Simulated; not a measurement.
# Br4B4, PBE: a self-consistent calculation at fixed positions

Program: an electronic-structure code (development build), plane waves with its own PAW datasets. The cell is a known structure type with other elements put in, then strained and with its atoms displaced. It was generated, and needn't be a real material.

## Input

Lengths are in Å, energies in eV and positions fractional. Keys for the starting density, mixing and convergence are left out.

```yaml
crystal:
  lattice:
    - [7.654719, -0.005394, -0.005901]
    - [-0.00261, 3.756724, -0.038454]
    - [-0.004258, -0.057342, 5.586978]
  atoms:
    - { symbol: Br, position: [0.15093, 0.280772, 0.365537] }
    - { symbol: Br, position: [0.336504, 0.710871, 0.855574] }
    - { symbol: Br, position: [0.68563, 0.217313, 0.124246] }
    - { symbol: Br, position: [0.796897, 0.775609, 0.606437] }
    - { symbol: B, position: [0.500102, 0.302655, 0.618469] }
    - { symbol: B, position: [0.95964, 0.699369, 0.122898] }
    - { symbol: B, position: [0.061654, 0.298971, 0.867915] }
    - { symbol: B, position: [0.465438, 0.761871, 0.359633] }
kpoints:
  mp_grid: { grid: [3, 5, 3], shift: [0.0, 0.0, 0.0] }
magnetization:
  spin_polarized: false
scf:
  occupations: { method: fermi_dirac }
  lower_state_search: "off"
hamiltonian:
  pseudopotentials: { kind: paw }
  xc: pbe
basis:
  ecutwfc: 420
```

## Result

- Free energy: -11743.7116 eV per cell, -1467.9640 eV per atom (its zero depends on the PAW datasets)
- Energy extrapolated to zero smearing: -11743.7003 eV per cell
- Valence electrons: 40
- k-points at the start of the run: 23
- Spin: not polarised

Electrons near each atom are the smooth valence density's integral over a sphere (radii in Å: Br 1.40, B 1.15). The spheres may overlap, only waves up to 11 Å⁻¹ are summed, and the values aren't ionic charges.

| Atom | Electrons |
|---|---|
| Br 1 | 5.94 |
| Br 2 | 5.97 |
| Br 3 | 5.93 |
| Br 4 | 5.92 |
| B 5 | 2.02 |
| B 6 | 1.98 |
| B 7 | 1.97 |
| B 8 | 1.95 |

Long-wave Fourier components of the smooth valence density, as its integral over the cell times exp(-iG·r), in electrons:

| h k l | d, Å | Re | Im |
|---|---|---|---|
| 1 0 0 | 7.655 | -0.42 | 0.48 |
| 0 0 1 | 5.586 | -0.68 | -0.37 |
| 1 0 -1 | 4.516 | -1.55 | 1.33 |
| 1 0 1 | 4.509 | 0.53 | -1.87 |
| 2 0 0 | 3.827 | -3.55 | -0.60 |
| 0 1 0 | 3.756 | -1.63 | 0.00 |
| 1 -1 0 | 3.374 | 0.04 | 3.76 |
| 1 1 0 | 3.370 | -1.07 | 1.14 |
| 2 0 -1 | 3.160 | 5.55 | 0.74 |
| 2 0 1 | 3.155 | -5.44 | -0.47 |
| 0 1 -1 | 3.147 | 4.89 | 0.04 |
| 0 1 1 | 3.088 | -5.37 | -1.08 |
| 1 -1 1 | 2.911 | -6.55 | 1.02 |
| 1 1 -1 | 2.910 | 5.41 | -0.32 |

This state isn't known to be the ground state.
